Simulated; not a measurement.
# Rh, r2SCAN: a self-consistent calculation at fixed positions

Program: an electronic-structure code (development build), plane waves with its own PAW datasets. The system is an isolated atom, molecule or cluster in a periodic box.

## Input

Lengths are in Å, energies in eV and positions fractional. Keys for the starting density, mixing and convergence are left out.

```yaml
crystal:
  lattice:
    - [8.844131, 0.0, 0.0]
    - [0.0, 10.411953, 0.0]
    - [0.0, 0.0, 8.583686]
  atoms:
    - { symbol: Rh, position: [0.482414, 0.55651, 0.090552] }
kpoints:
  mp_grid: { grid: [1, 1, 1], shift: [0.0, 0.0, 0.0] }
magnetization:
  spin_polarized: false
scf:
  occupations: { method: fermi_dirac, width: 0.0598 }
  lower_state_search: "off"
hamiltonian:
  pseudopotentials: { kind: paw }
  xc: r2scan
basis:
  ecutwfc: 500
```

## Result

- Free energy: -6408.5752 eV per cell, -6408.5752 eV per atom (its zero depends on the PAW datasets)
- Energy extrapolated to zero smearing: -6408.4770 eV per cell
- Valence electrons: 17
- k-points at the start of the run: 1
- Spin: not polarised

Electrons near each atom are the smooth valence density's integral over a sphere (radii in Å: Rh 1.40). The spheres may overlap, only waves up to 11 Å⁻¹ are summed, and the values aren't ionic charges.

| Atom | Electrons |
|---|---|
| Rh 1 | 15.86 |

Long-wave Fourier components of the smooth valence density, as its integral over the cell times exp(-iG·r), in electrons:

| h k l | d, Å | Re | Im |
|---|---|---|---|
| 0 1 0 | 10.412 | -15.3 | 5.67 |
| 1 0 0 | 8.844 | -15.9 | -1.77 |
| 0 0 1 | 8.584 | 13.5 | -8.61 |
| 1 1 0 | 6.741 | 15.0 | -3.73 |
| 1 -1 0 | 6.741 | 13.8 | 6.92 |
| 0 1 1 | 6.623 | -9.26 | 12.3 |
| 0 1 -1 | 6.623 | -15.0 | -3.26 |
| 1 0 1 | 6.160 | -13.6 | 6.70 |
| 1 0 -1 | 6.160 | -11.8 | -9.50 |
| 1 1 1 | 5.301 | 10.0 | -10.6 |
| 1 1 -1 | 5.301 | 13.8 | 4.64 |
| 1 -1 1 | 5.301 | 14.5 | -1.50 |
| 1 -1 -1 | 5.301 | 7.44 | 12.5 |
| 0 2 0 | 5.206 | 11.0 | -9.44 |

This state isn't known to be the ground state.
